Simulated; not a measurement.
# Ho10Si6, a composed functional: a self-consistent calculation at fixed positions

Program: an electronic-structure code (development build), plane waves with its own PAW datasets. The cell is a slab in vacuum. It was generated, and needn't be a real material.

## Input

Lengths are in Å, energies in eV and positions fractional. Keys for the starting density, mixing and convergence are left out.

```yaml
crystal:
  lattice:
    - [8.669711, 0.0, 0.0]
    - [-4.343328, -7.17018, 0.0]
    - [0.0, 0.0, 21.92841653]
  atoms:
    - { symbol: Ho, position: [0.75393, 0.989195, 0.46373563] }
    - { symbol: Ho, position: [0.977038, 0.229559, 0.61126573] }
    - { symbol: Ho, position: [0.21552, 0.233627, 0.461146] }
    - { symbol: Ho, position: [0.188833, 0.944977, 0.60904888] }
    - { symbol: Ho, position: [0.977514, 0.751765, 0.46251563] }
    - { symbol: Ho, position: [0.722166, 0.740078, 0.60952972] }
    - { symbol: Ho, position: [0.330638, 0.677497, 0.38762489] }
    - { symbol: Ho, position: [0.637548, 0.309755, 0.5311222] }
    - { symbol: Ho, position: [0.673509, 0.336688, 0.39272677] }
    - { symbol: Ho, position: [0.315743, 0.648634, 0.53400916] }
    - { symbol: Si, position: [0.374972, 0.990836, 0.471798] }
    - { symbol: Si, position: [0.950979, 0.566399, 0.61237511] }
    - { symbol: Si, position: [0.584765, 0.583086, 0.47120015] }
    - { symbol: Si, position: [0.571002, 0.971069, 0.60676617] }
    - { symbol: Si, position: [0.977827, 0.374138, 0.46089663] }
    - { symbol: Si, position: [0.352882, 0.370567, 0.61087441] }
kpoints:
  mp_grid: { grid: [3, 3, 1], shift: [0.0, 0.5, 0.0] }
magnetization:
  spin_polarized: false
scf:
  occupations: { method: fermi_dirac }
  lower_state_search: "off"
hamiltonian:
  pseudopotentials: { kind: paw }
  xc: { exchange: { rpbe: 0.15, rpw86: 0.85 }, correlation: vwn5 }
efield:
  axis: 3
  dipole_correction: true
  amplitude: 0.061
basis:
  ecutwfc: 420
```

## Result

- Free energy: -118505.6132 eV per cell, -7406.6008 eV per atom (its zero depends on the PAW datasets)
- Energy extrapolated to zero smearing: -118503.1328 eV per cell
- Valence electrons: 234
- k-points at the start of the run: 5
- Spin: not polarised

Electrons near each atom are the smooth valence density's integral over a sphere (radii in Å: Ho 1.40, Si 1.40). The spheres may overlap, only waves up to 11 Å⁻¹ are summed, and the values aren't ionic charges.

| Atom | Electrons |
|---|---|
| Ho 1 | 19.00 |
| Ho 2 | 18.95 |
| Ho 3 | 18.98 |
| Ho 4 | 18.94 |
| Ho 5 | 18.98 |
| Ho 6 | 18.95 |
| Ho 7 | 18.93 |
| Ho 8 | 19.04 |
| Ho 9 | 18.98 |
| Ho 10 | 19.01 |
| Si 11 | 3.35 |
| Si 12 | 3.21 |
| Si 13 | 3.37 |
| Si 14 | 3.18 |
| Si 15 | 3.38 |
| Si 16 | 3.15 |

Long-wave Fourier components of the smooth valence density, as its integral over the cell times exp(-iG·r), in electrons:

| h k l | d, Å | Re | Im |
|---|---|---|---|
| 0 0 1 | 21.928 | -202 | 12.3 |
| 0 0 2 | 10.964 | 122 | -15.0 |
| 1 -1 0 | 7.423 | -0.04 | 3.40 |
| 1 0 0 | 7.415 | 4.23 | 3.86 |
| 0 0 3 | 7.309 | -32.8 | 4.55 |
| 0 1 0 | 7.170 | -0.28 | 5.33 |
| 1 -1 1 | 7.031 | -1.87 | 12.7 |
| 1 -1 -1 | 7.031 | 0.73 | -17.7 |
| 1 0 1 | 7.025 | -4.46 | 11.9 |
| 1 0 -1 | 7.025 | -2.00 | -18.6 |
| 0 1 1 | 6.815 | -2.70 | 10.3 |
| 0 1 -1 | 6.815 | 2.56 | -17.5 |
| 1 -1 2 | 6.147 | 4.01 | -19.2 |
| 1 -1 -2 | 6.147 | -0.21 | 19.8 |

This state isn't known to be the ground state.
